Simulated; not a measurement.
# Ba2Co2S4, r2SCAN: a self-consistent calculation at fixed positions

Program: an electronic-structure code (development build), plane waves with its own PAW datasets. The cell matches entry 2020225 of the Crystallography Open Database, at 1.026 times its volume per atom.

## Input

Lengths are in Å, energies in eV and positions fractional. Keys for the starting density, mixing and convergence are left out.

```yaml
crystal:
  lattice:
    - [4.60901499, 0.0, 0.0]
    - [0.0, 9.01329694, 0.0]
    - [-4.57407926, 0.0, 4.61255496]
  atoms:
    - { symbol: Ba, position: [0.0, 0.1976, 0.25], spin: 0.0 }
    - { symbol: Ba, position: [0.0, 0.8024, 0.75], spin: 0.0 }
    - { symbol: Co, position: [0.0, 0.5938, 0.25], spin: 3.0 }
    - { symbol: Co, position: [0.0, 0.4062, 0.75], spin: -3.0 }
    - { symbol: S, position: [0.0, 0.849, 0.25], spin: 0.0 }
    - { symbol: S, position: [0.0, 0.151, 0.75], spin: 0.0 }
    - { symbol: S, position: [0.5, 0.5, 0.25], spin: 0.0 }
    - { symbol: S, position: [0.5, 0.5, 0.75], spin: 0.0 }
kpoints:
  mp_grid: { grid: [6, 2, 4], shift: [0.5, 0.5, 0.5] }
magnetization:
  spin_polarized: true
scf:
  occupations: { method: fermi_dirac }
hamiltonian:
  pseudopotentials: { kind: paw }
  xc: r2scan
basis:
  ecutwfc: 500
```

## Result

- Free energy: -25826.3846 eV per cell, -3228.2981 eV per atom (its zero depends on the PAW datasets)
- Energy extrapolated to zero smearing: -25826.3526 eV per cell
- Valence electrons: 78
- k-points at the start of the run: 12
- Spin: collinear
- Total spin moment of the cell: about 0.0 μB

Electrons near each atom are the smooth valence density's integral over a sphere (radii in Å: Ba 1.40, Co 1.39, S 1.32). The spheres may overlap, only waves up to 11 Å⁻¹ are summed, and the values aren't ionic charges. The spin moments are the program's own, from other spheres that don't overlap.

| Atom | Electrons | Spin moment, μB |
|---|---|---|
| Ba 1 | 7.32 | 0.01 |
| Ba 2 | 7.32 | -0.01 |
| Co 3 | 16.37 | 2.29 |
| Co 4 | 16.36 | -2.30 |
| S 5 | 5.38 | 0.06 |
| S 6 | 5.38 | -0.06 |
| S 7 | 5.45 | 0.00 |
| S 8 | 5.45 | 0.00 |

Long-wave Fourier components of the smooth valence density, as the integral over the cell of the density times exp(-iG·r), in electrons:

| h k l | d, Å | Re | Im |
|---|---|---|---|
| 0 1 0 | 9.013 | -26.1 | 0.00 |
| 0 2 0 | 4.507 | 7.59 | 0.00 |
| 0 1 1 | 4.106 | 12.3 | 0.00 |
| 0 1 -1 | 4.106 | -12.3 | 0.00 |
| 1 1 -1 | 4.104 | -12.3 | 0.00 |
| 1 -1 -1 | 4.104 | 12.3 | 0.00 |
| 1 0 0 | 3.273 | 33.9 | 0.00 |
| 1 0 -2 | 3.248 | -33.7 | 0.00 |
| 0 2 1 | 3.224 | -22.9 | 0.00 |
| 0 2 -1 | 3.224 | 22.9 | 0.00 |
| 1 2 -1 | 3.222 | 22.9 | 0.00 |
| 1 -2 -1 | 3.222 | -22.9 | 0.00 |
| 1 1 0 | 3.076 | -9.85 | 0.03 |
| 1 -1 0 | 3.076 | -9.85 | -0.03 |

This state isn't known to be the ground state.
